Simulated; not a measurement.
# Cl6C2H2, a composed functional: a self-consistent calculation at fixed positions

Program: an electronic-structure code (development build), plane waves with its own PAW datasets. The cell is a known structure type with other elements put in, at an estimated volume. It was generated, and needn't be a real material.

## Input

Lengths are in Å, energies in eV and positions fractional. Keys for the starting density, mixing and convergence are left out.

```yaml
crystal:
  lattice:
    - [5.960017, 0.0, 0.0]
    - [-2.980009, 5.16153, 0.0]
    - [0.0, 0.0, 6.752338]
  atoms:
    - { symbol: Cl, position: [0.69166, 0.63432, 0.0] }
    - { symbol: Cl, position: [0.05734, 0.69166, 0.5] }
    - { symbol: Cl, position: [0.36568, 0.05734, 0.0] }
    - { symbol: Cl, position: [0.30834, 0.36568, 0.5] }
    - { symbol: Cl, position: [0.94266, 0.30834, 0.0] }
    - { symbol: Cl, position: [0.63432, 0.94266, 0.5] }
    - { symbol: C, position: [0.6667, 0.3333, 0.08] }
    - { symbol: C, position: [0.3334, 0.6667, 0.58] }
    - { symbol: H, position: [0.6667, 0.3333, 0.231] }
    - { symbol: H, position: [0.3334, 0.6667, 0.731] }
kpoints:
  mp_grid: { grid: [4, 4, 3], shift: [0.0, 0.0, 0.0] }
magnetization:
  spin_polarized: false
scf:
  occupations: { method: fermi_dirac }
  lower_state_search: "off"
hamiltonian:
  pseudopotentials: { kind: paw }
  xc: { exchange: slater, correlation: pbe }
basis:
  ecutwfc: 420
```

## Result

- Free energy: -6662.6347 eV per cell, -666.2635 eV per atom (its zero depends on the PAW datasets)
- Energy extrapolated to zero smearing: -6662.6347 eV per cell
- Valence electrons: 52
- k-points at the start of the run: 26
- Spin: not polarised

Electrons near each atom are the smooth valence density's integral over a sphere (radii in Å: Cl 1.28, C 1.06, H 0.66). The spheres may overlap, only waves up to 11 Å⁻¹ are summed, and the values aren't ionic charges.

| Atom | Electrons |
|---|---|
| Cl 1 | 6.24 |
| Cl 2 | 6.24 |
| Cl 3 | 6.24 |
| Cl 4 | 6.24 |
| Cl 5 | 6.24 |
| Cl 6 | 6.24 |
| C 7 | 4.20 |
| C 8 | 4.20 |
| H 9 | 0.94 |
| H 10 | 0.94 |

Long-wave Fourier components of the smooth valence density, as its integral over the cell times exp(-iG·r), in electrons:

| h k l | d, Å | Re | Im |
|---|---|---|---|
| 0 1 0 | 5.162 | -4.93 | 0.00 |
| 1 -1 0 | 5.162 | -4.93 | 0.00 |
| 1 0 0 | 5.162 | -4.93 | 0.00 |
| 0 1 1 | 4.101 | -3.53 | -9.52 |
| 0 1 -1 | 4.101 | 3.53 | -9.52 |
| 1 -1 1 | 4.101 | -3.53 | -9.52 |
| 1 -1 -1 | 4.101 | 3.53 | -9.52 |
| 1 0 1 | 4.101 | 3.53 | 9.52 |
| 1 0 -1 | 4.101 | -3.53 | 9.52 |
| 0 0 2 | 3.376 | 24.7 | -4.71 |
| 1 -2 0 | 2.980 | -3.69 | 0.00 |
| 1 1 0 | 2.980 | -3.69 | 0.00 |
| 2 -1 0 | 2.980 | -3.70 | 0.00 |
| 0 1 2 | 2.825 | -1.07 | 1.81 |

This state isn't known to be the ground state.
